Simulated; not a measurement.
# O8Ta2Sc2, LDA: a self-consistent calculation at fixed positions

Program: an electronic-structure code (development build), plane waves with its own PAW datasets. The cell is a known structure type with other elements put in, at an estimated volume. It was generated, and needn't be a real material.

## Input

Lengths are in Å, energies in eV and positions fractional. Keys for the starting density, mixing and convergence are left out.

```yaml
crystal:
  lattice:
    - [5.150326, 0.0, 0.0]
    - [0.0, 5.297978, 0.0]
    - [-0.559027, 0.0, 4.937125]
  atoms:
    - { symbol: O, position: [0.492, 0.4355, 0.2681] }
    - { symbol: O, position: [0.008, 0.4355, 0.7319] }
    - { symbol: O, position: [0.508, 0.5645, 0.7319] }
    - { symbol: O, position: [0.992, 0.5645, 0.2681] }
    - { symbol: Ta, position: [0.25, 0.3055, 0.0] }
    - { symbol: Ta, position: [0.75, 0.6945, 0.0] }
    - { symbol: Sc, position: [0.25, 0.7557, 0.5] }
    - { symbol: Sc, position: [0.75, 0.2443, 0.5] }
    - { symbol: O, position: [0.1014, 0.084, 0.2511] }
    - { symbol: O, position: [0.3986, 0.084, 0.7489] }
    - { symbol: O, position: [0.8986, 0.916, 0.7489] }
    - { symbol: O, position: [0.6014, 0.916, 0.2511] }
kpoints:
  mp_grid: { grid: [4, 4, 4], shift: [0.0, 0.5, 0.5] }
magnetization:
  spin_polarized: false
scf:
  occupations: { method: fermi_dirac }
  lower_state_search: "off"
hamiltonian:
  pseudopotentials: { kind: paw }
  xc: lda
basis:
  ecutwfc: 420
```

## Result

- Free energy: -28000.7085 eV per cell, -2333.3924 eV per atom (its zero depends on the PAW datasets)
- Energy extrapolated to zero smearing: -28000.7085 eV per cell
- Valence electrons: 96
- k-points at the start of the run: 16
- Spin: not polarised

Electrons near each atom are the smooth valence density's integral over a sphere (radii in Å: O 0.95, Ta 1.40, Sc 1.40). The spheres may overlap, only waves up to 11 Å⁻¹ are summed, and the values aren't ionic charges.

| Atom | Electrons |
|---|---|
| O 1 | 5.85 |
| O 2 | 5.85 |
| O 3 | 5.85 |
| O 4 | 5.85 |
| Ta 5 | 12.16 |
| Ta 6 | 12.16 |
| Sc 7 | 10.00 |
| Sc 8 | 10.00 |
| O 9 | 5.68 |
| O 10 | 5.68 |
| O 11 | 5.68 |
| O 12 | 5.68 |

Long-wave Fourier components of the smooth valence density, as its integral over the cell times exp(-iG·r), in electrons:

| h k l | d, Å | Re | Im |
|---|---|---|---|
| 0 1 0 | 5.298 | -7.10 | 0.00 |
| 0 0 1 | 4.937 | -0.57 | 0.00 |
| 1 1 0 | 3.681 | -6.78 | 0.00 |
| 1 -1 0 | 3.681 | 6.78 | 0.00 |
| 0 1 1 | 3.612 | -3.76 | 0.00 |
| 0 1 -1 | 3.612 | -3.76 | 0.00 |
| 1 1 -1 | 3.072 | -24.9 | 0.00 |
| 1 -1 -1 | 3.072 | 24.9 | 0.00 |
| 1 1 1 | 2.843 | -23.4 | 0.00 |
| 1 -1 1 | 2.843 | 23.4 | 0.00 |
| 0 2 0 | 2.649 | -0.34 | 0.00 |
| 2 0 0 | 2.559 | -0.88 | 0.00 |
| 0 0 2 | 2.469 | -10.1 | 0.00 |
| 2 0 -1 | 2.384 | 11.7 | 0.00 |

This state isn't known to be the ground state.
